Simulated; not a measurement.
# N3C3SiH9, PBE: a self-consistent calculation at fixed positions

Program: an electronic-structure code (development build), plane waves with its own PAW datasets. The system is an isolated atom, molecule or cluster in a periodic box.

## Input

Lengths are in Å, energies in eV and positions fractional. Keys for the starting density, mixing and convergence are left out.

```yaml
crystal:
  lattice:
    - [15.730947, 0.0, 0.0]
    - [0.0, 16.749594, 0.0]
    - [0.0, 0.0, 16.119555]
  atoms:
    - { symbol: "N", position: [0.590259721, 0.494525451, 0.417600627] }
    - { symbol: C, position: [0.552951322, 0.464544865, 0.478246878] }
    - { symbol: Si, position: [0.562347933, 0.510193297, 0.582450849] }
    - { symbol: "N", position: [0.488343356, 0.57122897, 0.613642346] }
    - { symbol: "N", position: [0.41673397, 0.590039146, 0.560061865] }
    - { symbol: C, position: [0.498946804, 0.388108963, 0.463554021] }
    - { symbol: C, position: [0.404167274, 0.405093525, 0.46634324] }
    - { symbol: H, position: [0.589787112, 0.475411633, 0.36189932] }
    - { symbol: H, position: [0.629160545, 0.485349316, 0.63810068] }
    - { symbol: H, position: [0.426313103, 0.651713592, 0.552263795] }
    - { symbol: H, position: [0.370839455, 0.577730482, 0.584940498] }
    - { symbol: H, position: [0.516394471, 0.348286408, 0.508748719] }
    - { symbol: H, position: [0.516763871, 0.35977588, 0.405385143] }
    - { symbol: H, position: [0.387969544, 0.437646927, 0.407012687] }
    - { symbol: H, position: [0.394354016, 0.445323165, 0.510003552] }
    - { symbol: H, position: [0.373263048, 0.354187484, 0.473175836] }
kpoints:
  mp_grid: { grid: [1, 1, 1], shift: [0.0, 0.0, 0.0] }
magnetization:
  spin_polarized: false
scf:
  occupations: { method: fermi_dirac }
  lower_state_search: "off"
hamiltonian:
  pseudopotentials: { kind: paw }
  xc: pbe
basis:
  ecutwfc: 420
```

## Result

- Free energy: -2679.6166 eV per cell, -167.4760 eV per atom (its zero depends on the PAW datasets)
- Energy extrapolated to zero smearing: -2679.6164 eV per cell
- Valence electrons: 40
- k-points at the start of the run: 1
- Spin: not polarised

Electrons near each atom are the smooth valence density's integral over a sphere (radii in Å: N 1.02, C 1.06, Si 1.40, H 0.66). The spheres may overlap, only waves up to 11 Å⁻¹ are summed, and the values aren't ionic charges.

| Atom | Electrons |
|---|---|
| N 1 | 5.51 |
| C 2 | 4.78 |
| Si 3 | 4.54 |
| N 4 | 5.12 |
| N 5 | 5.59 |
| C 6 | 4.72 |
| C 7 | 4.84 |
| H 8 | 1.08 |
| H 9 | 0.73 |
| H 10 | 0.90 |
| H 11 | 1.34 |
| H 12 | 0.97 |
| H 13 | 0.89 |
| H 14 | 0.83 |
| H 15 | 1.02 |
| H 16 | 1.02 |

Long-wave Fourier components of the smooth valence density, as its integral over the cell times exp(-iG·r), in electrons:

| h k l | d, Å | Re | Im |
|---|---|---|---|
| 0 1 0 | 16.750 | -34.5 | -2.62 |
| 0 0 1 | 16.120 | -35.0 | 1.93 |
| 1 0 0 | 15.731 | -35.0 | -1.34 |
| 0 1 1 | 11.615 | 25.2 | 1.33 |
| 0 1 -1 | 11.615 | 35.0 | 4.77 |
| 1 1 0 | 11.467 | 30.5 | 2.36 |
| 1 -1 0 | 11.467 | 29.7 | -2.16 |
| 1 0 1 | 11.258 | 32.1 | -0.16 |
| 1 0 -1 | 11.258 | 29.2 | 3.73 |
| 1 1 1 | 9.344 | -23.4 | -0.41 |
| 1 1 -1 | 9.344 | -29.6 | -6.18 |
| 1 -1 1 | 9.344 | -31.7 | 2.68 |
| 1 -1 -1 | 9.344 | -20.3 | 1.47 |
| 0 2 0 | 8.375 | 21.2 | 3.14 |

This state isn't known to be the ground state.
